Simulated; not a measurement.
# Mg15ZnLa8, r2SCAN: a self-consistent calculation at fixed positions

Program: an electronic-structure code (development build), plane waves with its own PAW datasets. The cell is a crystal's, with a point defect. It was generated, and needn't be a real material.

## Input

Lengths are in Å, energies in eV and positions fractional. Keys for the starting density, mixing and convergence are left out.

```yaml
crystal:
  lattice:
    - [-4.311153, 0.001395, 4.247767]
    - [4.255344, -8.425861, 4.189169]
    - [4.318125, 8.491431, 4.257529]
  atoms:
    - { symbol: Mg, position: [0.022923, 0.312109, 0.927427] }
    - { symbol: Mg, position: [0.024728, 0.805642, 0.441535] }
    - { symbol: Mg, position: [0.515124, 0.309904, 0.44412] }
    - { symbol: Mg, position: [0.484099, 0.807374, 0.936229] }
    - { symbol: Mg, position: [0.259437, 0.319607, 0.199984] }
    - { symbol: Mg, position: [0.254428, 0.805101, 0.668412] }
    - { symbol: Mg, position: [0.757368, 0.323896, 0.683131] }
    - { symbol: Mg, position: [0.7549, 0.810314, 0.193826] }
    - { symbol: Mg, position: [0.254027, 0.33347, 0.67608] }
    - { symbol: Zn, position: [0.227857, 0.806181, 0.195145] }
    - { symbol: Mg, position: [0.741819, 0.324525, 0.198154] }
    - { symbol: Mg, position: [0.737136, 0.795284, 0.669613] }
    - { symbol: Mg, position: [0.995932, 0.061316, 0.697884] }
    - { symbol: Mg, position: [0.983065, 0.570707, 0.19169] }
    - { symbol: Mg, position: [0.50347, 0.058765, 0.191158] }
    - { symbol: Mg, position: [0.509027, 0.547154, 0.676811] }
    - { symbol: La, position: [0.987459, 0.993924, 0.994068] }
    - { symbol: La, position: [0.004966, 0.504136, 0.504649] }
    - { symbol: La, position: [0.512608, 0.010414, 0.503534] }
    - { symbol: La, position: [0.506715, 0.497988, 0.985841] }
    - { symbol: La, position: [0.987976, 0.132607, 0.376045] }
    - { symbol: La, position: [0.978413, 0.626462, 0.862611] }
    - { symbol: La, position: [0.492711, 0.113291, 0.879301] }
    - { symbol: La, position: [0.454256, 0.616392, 0.371118] }
kpoints:
  mp_grid: { grid: [3, 2, 2], shift: [0.5, 0.5, 0.5] }
magnetization:
  spin_polarized: false
scf:
  occupations: { method: fermi_dirac }
  lower_state_search: "off"
hamiltonian:
  pseudopotentials: { kind: paw }
  xc: r2scan
basis:
  ecutwfc: 500
```

## Result

- Free energy: -82341.3688 eV per cell, -3430.8904 eV per atom (its zero depends on the PAW datasets)
- Energy extrapolated to zero smearing: -82341.0595 eV per cell
- Valence electrons: 250
- k-points at the start of the run: 6
- Spin: not polarised

Electrons near each atom are the smooth valence density's integral over a sphere (radii in Å: Mg 1.40, Zn 1.40, La 1.40). The spheres may overlap, only waves up to 11 Å⁻¹ are summed, and the values aren't ionic charges.

| Atom | Electrons |
|---|---|
| Mg 1 | 8.95 |
| Mg 2 | 9.03 |
| Mg 3 | 9.07 |
| Mg 4 | 8.96 |
| Mg 5 | 8.99 |
| Mg 6 | 9.04 |
| Mg 7 | 9.06 |
| Mg 8 | 8.94 |
| Mg 9 | 9.05 |
| Zn 10 | 11.13 |
| Mg 11 | 8.96 |
| Mg 12 | 9.00 |
| Mg 13 | 8.97 |
| Mg 14 | 8.98 |
| Mg 15 | 8.97 |
| Mg 16 | 9.10 |
| La 17 | 8.20 |
| La 18 | 8.28 |
| La 19 | 8.21 |
| La 20 | 8.21 |
| La 21 | 8.22 |
| La 22 | 8.24 |
| La 23 | 8.21 |
| La 24 | 8.25 |

Long-wave Fourier components of the smooth valence density, as its integral over the cell times exp(-iG·r), in electrons:

| h k l | d, Å | Re | Im |
|---|---|---|---|
| 0 0 1 | 9.857 | -5.58 | -1.04 |
| 0 1 0 | 9.755 | -4.70 | 3.67 |
| 0 1 -1 | 8.458 | 1.26 | 3.70 |
| 1 0 0 | 6.052 | 0.10 | -2.25 |
| 0 1 1 | 6.017 | 5.77 | -1.29 |
| 1 0 -1 | 5.185 | 3.13 | 1.13 |
| 1 -1 0 | 5.171 | -3.56 | -3.56 |
| 1 0 1 | 5.130 | -1.97 | 0.25 |
| 0 1 -2 | 5.128 | -2.15 | -2.75 |
| 1 1 0 | 5.114 | 4.36 | 3.32 |
| 0 2 -1 | 5.085 | 2.39 | -5.90 |
| 0 0 2 | 4.928 | -20.9 | -19.7 |
| 1 -1 1 | 4.923 | -16.6 | 21.1 |
| 1 1 -1 | 4.920 | -25.1 | -17.5 |

This state isn't known to be the ground state.
